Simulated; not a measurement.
# MnKNa2O2, r2SCAN with spin-orbit coupling: a self-consistent calculation at fixed positions

Program: an electronic-structure code (development build), plane waves with its own PAW datasets. The cell is a known structure type with other elements put in, at an estimated volume. It was generated, and needn't be a real material.

## Input

Lengths are in Å, energies in eV and positions fractional. Keys for the starting density, mixing and convergence are left out.

```yaml
crystal:
  lattice:
    - [0.0, 4.383299, 0.0]
    - [4.383299, 0.0, 0.0]
    - [2.19165, 2.19165, -5.516352]
  atoms:
    - { symbol: Mn, position: [0.0, 0.0, 0.0], spin: 4.5, spin_axis: [0.0, 1.0, 0.0] }
    - { symbol: K, position: [0.581, 0.581, 0.838] }
    - { symbol: Na, position: [0.266, 0.766, 0.468] }
    - { symbol: Na, position: [0.766, 0.266, 0.468] }
    - { symbol: O, position: [0.833, 0.833, 0.334] }
    - { symbol: O, position: [0.159, 0.159, 0.682] }
kpoints:
  mp_grid: { grid: [5, 5, 3], shift: [0.0, 0.0, 0.5] }
magnetization:
  noncollinear: true
  spin_orbit: true
scf:
  occupations: { method: fermi_dirac }
hamiltonian:
  pseudopotentials: { kind: paw_fr }
  xc: r2scan
basis:
  ecutwfc: 500
```

## Result

- Free energy: -9561.5182 eV per cell, -1593.5864 eV per atom (its zero depends on the PAW datasets)
- Energy extrapolated to zero smearing: -9561.5050 eV per cell
- Valence electrons: 54
- k-points at the start of the run: 75
- Spin: spinor wavefunctions
- Total spin moment of the cell: about (0.0, 4.0, 0.0) μB

Electrons near each atom are the smooth valence density's integral over a sphere (radii in Å: Mn 1.40, K 1.40, Na 1.40, O 0.95). The spheres may overlap, only waves up to 11 Å⁻¹ are summed, and the values aren't ionic charges. The spin moments are the program's own, under a smooth weight round each atom that overlaps its neighbours', so an atom can show some of a neighbour's spin and they needn't add up to the total.

| Atom | Electrons | Spin moment (x, y, z), μB |
|---|---|---|
| Mn 1 | 15.03 | 0.00, 3.56, 0.00 |
| K 2 | 7.89 | 0.00, -0.01, 0.00 |
| Na 3 | 8.40 | 0.00, 0.00, 0.00 |
| Na 4 | 8.40 | 0.00, 0.00, 0.00 |
| O 5 | 5.70 | 0.00, 0.29, 0.00 |
| O 6 | 5.70 | 0.00, 0.39, 0.00 |

Long-wave Fourier components of the smooth valence density, as its integral over the cell times exp(-iG·r), in electrons:

| h k l | d, Å | Re | Im |
|---|---|---|---|
| 0 0 1 | 5.516 | -3.90 | 3.20 |
| 0 1 1 | 4.074 | 12.1 | -3.24 |
| 1 0 1 | 4.074 | 12.1 | -3.24 |
| 1 0 0 | 4.074 | 12.1 | 3.24 |
| 0 1 0 | 4.074 | 12.1 | 3.24 |
| 1 1 1 | 3.099 | 11.5 | 0.00 |
| 1 -1 0 | 3.099 | 11.5 | 0.00 |
| 0 1 2 | 2.817 | 0.96 | -4.09 |
| 1 0 2 | 2.817 | 0.96 | -4.09 |
| 1 0 -1 | 2.817 | 0.96 | 4.09 |
| 0 1 -1 | 2.817 | 0.96 | 4.09 |
| 0 0 2 | 2.758 | 14.7 | 9.75 |
| 1 -1 1 | 2.702 | 20.6 | 6.64 |
| 1 -1 -1 | 2.702 | 20.6 | -6.64 |

This state isn't known to be the ground state.
